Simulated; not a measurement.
# Tb6Os2P8, r2SCAN +U: a self-consistent calculation at fixed positions

Program: an electronic-structure code (development build), plane waves with its own PAW datasets. The cell is a known structure type with other elements put in, at an estimated volume. It was generated, and needn't be a real material.

## Input

Lengths are in Å, energies in eV and positions fractional. Keys for the starting density, mixing and convergence are left out.

```yaml
crystal:
  lattice:
    - [0.0, 5.338063, 0.0]
    - [7.613309, -2.669032, 0.0]
    - [2.058134, 0.0, -7.64481]
  atoms:
    - { symbol: Tb, position: [0.5, 0.0, 0.0] }
    - { symbol: Tb, position: [0.5, 0.0, 0.5] }
    - { symbol: Tb, position: [0.18996, 0.37992, 0.9041] }
    - { symbol: Tb, position: [0.81004, 0.62008, 0.0959] }
    - { symbol: Tb, position: [0.19208, 0.38416, 0.4024] }
    - { symbol: Tb, position: [0.80792, 0.61584, 0.5976] }
    - { symbol: Os, position: [0.99968, 0.99936, 0.7379] }
    - { symbol: Os, position: [0.00032, 0.00064, 0.2621] }
    - { symbol: P, position: [0.7906, 0.2568, 0.685] }
    - { symbol: P, position: [0.5338, 0.7432, 0.315] }
    - { symbol: P, position: [0.2094, 0.7432, 0.315] }
    - { symbol: P, position: [0.4662, 0.2568, 0.685] }
    - { symbol: P, position: [0.5326, 0.7414, 0.814] }
    - { symbol: P, position: [0.7912, 0.2586, 0.186] }
    - { symbol: P, position: [0.4674, 0.2586, 0.186] }
    - { symbol: P, position: [0.2088, 0.7414, 0.814] }
kpoints:
  mp_grid: { grid: [4, 3, 3], shift: [0.0, 0.5, 0.5] }
magnetization:
  spin_polarized: false
scf:
  occupations: { method: gaussian, width: 0.033 }
hamiltonian:
  pseudopotentials: { kind: paw }
  xc: r2scan
  hubbard:
    projectors: all-electron-ortho-atomic
    sites: [{ species: Tb, l: f, u_eff: 2.3 }]
basis:
  ecutwfc: 500
```

## Result

- Free energy: -88579.4427 eV per cell, -5536.2152 eV per atom (its zero depends on the PAW datasets)
- Energy extrapolated to zero smearing: -88579.4366 eV per cell
- Valence electrons: 186
- k-points at the start of the run: 19
- Spin: not polarised

Electrons near each atom are the smooth valence density's integral over a sphere (radii in Å: Tb 1.40, Os 1.40, P 1.39). The spheres may overlap, only waves up to 11 Å⁻¹ are summed, and the values aren't ionic charges.

| Atom | Electrons |
|---|---|
| Tb 1 | 16.85 |
| Tb 2 | 16.87 |
| Tb 3 | 16.87 |
| Tb 4 | 16.87 |
| Tb 5 | 16.88 |
| Tb 6 | 16.88 |
| Os 7 | 14.64 |
| Os 8 | 14.64 |
| P 9 | 5.54 |
| P 10 | 5.54 |
| P 11 | 5.54 |
| P 12 | 5.54 |
| P 13 | 5.54 |
| P 14 | 5.54 |
| P 15 | 5.54 |
| P 16 | 5.54 |

Eigenvalues of the Hubbard occupation matrices (for one spin):

- Tb 1 4f: 0.02 0.07 0.10 1.00 1.00 1.00 1.00
- Tb 2 4f: 0.03 0.06 0.08 0.99 1.00 1.00 1.00
- Tb 3 4f: 0.03 0.04 0.08 1.00 1.00 1.00 1.00
- Tb 4 4f: 0.03 0.04 0.08 1.00 1.00 1.00 1.00
- Tb 5 4f: 0.04 0.04 0.07 1.00 1.00 1.00 1.00
- Tb 6 4f: 0.04 0.04 0.07 1.00 1.00 1.00 1.00

Long-wave Fourier components of the smooth valence density, as its integral over the cell times exp(-iG·r), in electrons:

| h k l | d, Å | Re | Im |
|---|---|---|---|
| 0 0 1 | 7.645 | -2.12 | 0.00 |
| 0 1 0 | 7.352 | 11.1 | 0.00 |
| 0 1 1 | 6.159 | -1.79 | 0.00 |
| 1 0 0 | 5.018 | 7.45 | 0.00 |
| 1 -1 0 | 5.018 | 7.44 | 0.00 |
| 0 1 -1 | 4.721 | -1.69 | 0.00 |
| 1 0 1 | 4.377 | -1.77 | 0.00 |
| 1 -1 -1 | 4.377 | -1.76 | 0.00 |
| 1 -1 1 | 4.034 | -1.09 | 0.00 |
| 1 0 -1 | 4.034 | -1.10 | 0.00 |
| 0 0 2 | 3.822 | 9.27 | 0.00 |
| 0 1 2 | 3.822 | 10.8 | 0.00 |
| 0 2 1 | 3.711 | -2.58 | 0.00 |
| 0 2 0 | 3.676 | 32.5 | 0.00 |

This state isn't known to be the ground state.
